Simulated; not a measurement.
# Cl4, B3LYP: a self-consistent calculation at fixed positions

Program: an electronic-structure code (development build), plane waves with its own PAW datasets. The cell is a known structure type with other elements put in, then strained and with its atoms displaced. It was generated, and needn't be a real material.

## Input

Lengths are in Å, energies in eV and positions fractional. Keys for the starting density, mixing and convergence are left out.

```yaml
crystal:
  lattice:
    - [3.233027, 2.136161, 0.098039]
    - [3.265622, -2.183362, 0.153125]
    - [-0.32494, 0.103201, -8.401017]
  atoms:
    - { symbol: Cl, position: [0.116981, 0.870754, 0.892425] }
    - { symbol: Cl, position: [0.381135, 0.636289, 0.377815] }
    - { symbol: Cl, position: [0.875728, 0.15802, 0.073241] }
    - { symbol: Cl, position: [0.624565, 0.311013, 0.610323] }
kpoints:
  mp_grid: { grid: [3, 3, 1], shift: [0, 0, 0] }
magnetization:
  spin_polarized: false
scf:
  occupations: { method: fermi_dirac }
hamiltonian:
  pseudopotentials: { kind: paw }
  xc: b3lyp
basis:
  ecutwfc: 420
```

## Result

The hybrid ran on the mesh above. Its free energy and density were then corrected to a 5×5×2 mesh, by adding the change that a BLYP run showed between the two meshes.

- Free energy: -4338.3971 eV per cell, -1084.5993 eV per atom (its zero depends on the PAW datasets)
- Valence electrons: 28
- k-points at the start of the run: 5
- Spin: not polarised

Electrons near each atom are the smooth valence density's integral over a sphere (radii in Å: Cl 1.28). The spheres may overlap, only waves up to 11 Å⁻¹ are summed, and the values aren't ionic charges.

| Atom | Electrons |
|---|---|
| Cl 1 | 6.39 |
| Cl 2 | 5.94 |
| Cl 3 | 6.39 |
| Cl 4 | 5.94 |

Long-wave Fourier components of the smooth valence density, as its integral over the cell times exp(-iG·r), in electrons:

| h k l | d, Å | Re | Im |
|---|---|---|---|
| 0 0 1 | 8.380 | 1.12 | 0.79 |
| 0 0 2 | 4.190 | 5.07 | 0.96 |
| 0 1 0 | 3.616 | 0.87 | -1.21 |
| 1 0 0 | 3.572 | 0.09 | 0.25 |
| 0 1 -1 | 3.400 | 5.86 | -1.65 |
| 1 0 -1 | 3.313 | 9.44 | -0.57 |
| 1 0 1 | 3.260 | 7.87 | 0.97 |
| 0 1 1 | 3.247 | 7.68 | 1.43 |
| 1 1 0 | 3.242 | 14.3 | 0.55 |
| 1 1 -1 | 3.105 | 2.41 | -1.54 |
| 1 1 1 | 2.948 | -0.63 | -0.85 |
| 0 1 -2 | 2.828 | 10.9 | -1.31 |
| 0 0 3 | 2.793 | 2.88 | 0.13 |
| 1 0 -2 | 2.749 | -6.39 | 0.81 |

This state isn't known to be the ground state.
